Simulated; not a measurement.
# Ir6B4Ce2, PBE: a self-consistent calculation at fixed positions

Program: an electronic-structure code (development build), plane waves with its own PAW datasets. The cell is disordered. It was generated, and needn't be a real material.

## Input

Lengths are in Å, energies in eV and positions fractional. Keys for the starting density, mixing and convergence are left out.

```yaml
crystal:
  lattice:
    - [5.490954, -0.362549, -0.391802]
    - [-0.01485, 5.943007, 0.569982]
    - [-0.162061, -0.310253, 5.526817]
  atoms:
    - { symbol: Ir, position: [0.592849, 0.626847, 0.061223] }
    - { symbol: Ir, position: [0.603275, 0.220649, 0.181021] }
    - { symbol: Ir, position: [0.283524, 0.412861, 0.376533] }
    - { symbol: Ir, position: [0.931979, 0.216368, 0.898924] }
    - { symbol: Ir, position: [0.048786, 0.610902, 0.029176] }
    - { symbol: Ir, position: [0.91948, 0.940537, 0.24068] }
    - { symbol: B, position: [0.5055, 0.373561, 0.789725] }
    - { symbol: B, position: [0.794255, 0.869954, 0.84055] }
    - { symbol: B, position: [0.292663, 0.060404, 0.341684] }
    - { symbol: B, position: [0.254604, 0.7637, 0.399494] }
    - { symbol: Ce, position: [0.832795, 0.552467, 0.537337] }
    - { symbol: Ce, position: [0.33269, 0.96802, 0.795763] }
kpoints:
  mp_grid: { grid: [4, 3, 3], shift: [0.0, 0.5, 0.0] }
magnetization:
  spin_polarized: false
scf:
  occupations: { method: fermi_dirac }
  lower_state_search: "off"
hamiltonian:
  pseudopotentials: { kind: paw }
  xc: pbe
basis:
  ecutwfc: 420
```

## Result

- Free energy: -85384.0445 eV per cell, -7115.3370 eV per atom (its zero depends on the PAW datasets)
- Energy extrapolated to zero smearing: -85383.8620 eV per cell
- Valence electrons: 138
- k-points at the start of the run: 19
- Spin: not polarised

Electrons near each atom are the smooth valence density's integral over a sphere (radii in Å: Ir 1.40, B 1.15, Ce 1.40). The spheres may overlap, only waves up to 11 Å⁻¹ are summed, and the values aren't ionic charges.

| Atom | Electrons |
|---|---|
| Ir 1 | 16.37 |
| Ir 2 | 16.41 |
| Ir 3 | 16.26 |
| Ir 4 | 16.27 |
| Ir 5 | 16.37 |
| Ir 6 | 16.43 |
| B 7 | 2.67 |
| B 8 | 2.94 |
| B 9 | 3.15 |
| B 10 | 2.97 |
| Ce 11 | 9.64 |
| Ce 12 | 9.58 |

Long-wave Fourier components of the smooth valence density, as its integral over the cell times exp(-iG·r), in electrons:

| h k l | d, Å | Re | Im |
|---|---|---|---|
| 0 1 0 | 5.950 | -11.9 | -4.77 |
| 0 0 1 | 5.509 | 28.1 | -25.4 |
| 1 0 0 | 5.477 | 10.5 | 8.79 |
| 1 -1 0 | 4.181 | 5.17 | -2.31 |
| 0 1 1 | 4.110 | 1.14 | 7.13 |
| 1 0 -1 | 4.080 | 2.25 | 10.2 |
| 0 1 -1 | 3.978 | 1.49 | 0.13 |
| 1 1 0 | 3.894 | 6.31 | 10.9 |
| 1 0 1 | 3.714 | 8.14 | 19.5 |
| 1 -1 -1 | 3.493 | -6.49 | 16.7 |
| 1 1 -1 | 3.250 | -20.3 | -0.12 |
| 1 -1 1 | 3.189 | -9.41 | -9.68 |
| 1 1 1 | 3.114 | 36.2 | -13.0 |
| 0 2 0 | 2.975 | 2.32 | -10.8 |

This state isn't known to be the ground state.
